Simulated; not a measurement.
# O4Ag2Ga2, r2SCANh: a self-consistent calculation at fixed positions

Program: an electronic-structure code (development build), plane waves with its own PAW datasets. The cell matches entry 1509345 of the Crystallography Open Database, at 1.011 times its volume per atom.

## Input

Lengths are in Å, energies in eV and positions fractional. Keys for the starting density, mixing and convergence are left out.

```yaml
crystal:
  lattice:
    - [3.041728, 0.0, 0.0]
    - [-1.520864, 2.634217, 0.0]
    - [0.0, 0.0, 12.414617]
  atoms:
    - { symbol: O, position: [0.3333, 0.6667, 0.0804] }
    - { symbol: O, position: [0.6666, 0.3333, 0.5804] }
    - { symbol: O, position: [0.3333, 0.6667, 0.4196] }
    - { symbol: O, position: [0.6667, 0.3334, 0.9196] }
    - { symbol: Ag, position: [0.3333, 0.6667, 0.25] }
    - { symbol: Ag, position: [0.6666, 0.3333, 0.75] }
    - { symbol: Ga, position: [0.0, 0.0, 0.0] }
    - { symbol: Ga, position: [0.0, 0.0, 0.5] }
kpoints:
  mp_grid: { grid: [4, 4, 1], shift: [0, 0, 0] }
magnetization:
  spin_polarized: false
scf:
  occupations: { method: fermi_dirac }
hamiltonian:
  pseudopotentials: { kind: paw }
  xc: r2scanh
basis:
  ecutwfc: 500
```

## Result

The hybrid ran on the mesh above. Its free energy and density were then corrected to a 7×7×2 mesh, by adding the change that an r2SCAN run showed between the two meshes.

- Free energy: -25061.5591 eV per cell, -3132.6949 eV per atom (its zero depends on the PAW datasets)
- Valence electrons: 88
- k-points at the start of the run: 10
- Spin: not polarised

Electrons near each atom are the smooth valence density's integral over a sphere (radii in Å: O 0.95, Ag 1.40, Ga 1.40). The spheres may overlap, only waves up to 11 Å⁻¹ are summed, and the values aren't ionic charges.

| Atom | Electrons |
|---|---|
| O 1 | 5.76 |
| O 2 | 5.77 |
| O 3 | 5.77 |
| O 4 | 5.76 |
| Ag 5 | 18.09 |
| Ag 6 | 18.09 |
| Ga 7 | 12.66 |
| Ga 8 | 12.65 |

Long-wave Fourier components of the smooth valence density, as the integral over the cell of the density times exp(-iG·r), in electrons:

| h k l | d, Å | Re | Im |
|---|---|---|---|
| 0 0 2 | 6.207 | 1.12 | 0.00 |
| 0 0 4 | 3.104 | 36.2 | 0.00 |
| 0 1 0 | 2.634 | -2.84 | 0.00 |
| 1 0 0 | 2.634 | -2.85 | 0.00 |
| 1 -1 0 | 2.634 | -2.85 | -0.01 |
| 0 1 1 | 2.577 | 26.1 | 0.00 |
| 0 1 -1 | 2.577 | -26.1 | 0.00 |
| 1 0 1 | 2.577 | -26.0 | -0.01 |
| 1 0 -1 | 2.577 | 26.1 | 0.01 |
| 1 -1 1 | 2.577 | 26.0 | 0.01 |
| 1 -1 -1 | 2.577 | -26.0 | -0.01 |
| 0 1 2 | 2.425 | 22.4 | 0.00 |
| 0 1 -2 | 2.425 | 22.4 | 0.00 |
| 1 0 2 | 2.425 | 22.4 | 0.00 |

This state isn't known to be the ground state.
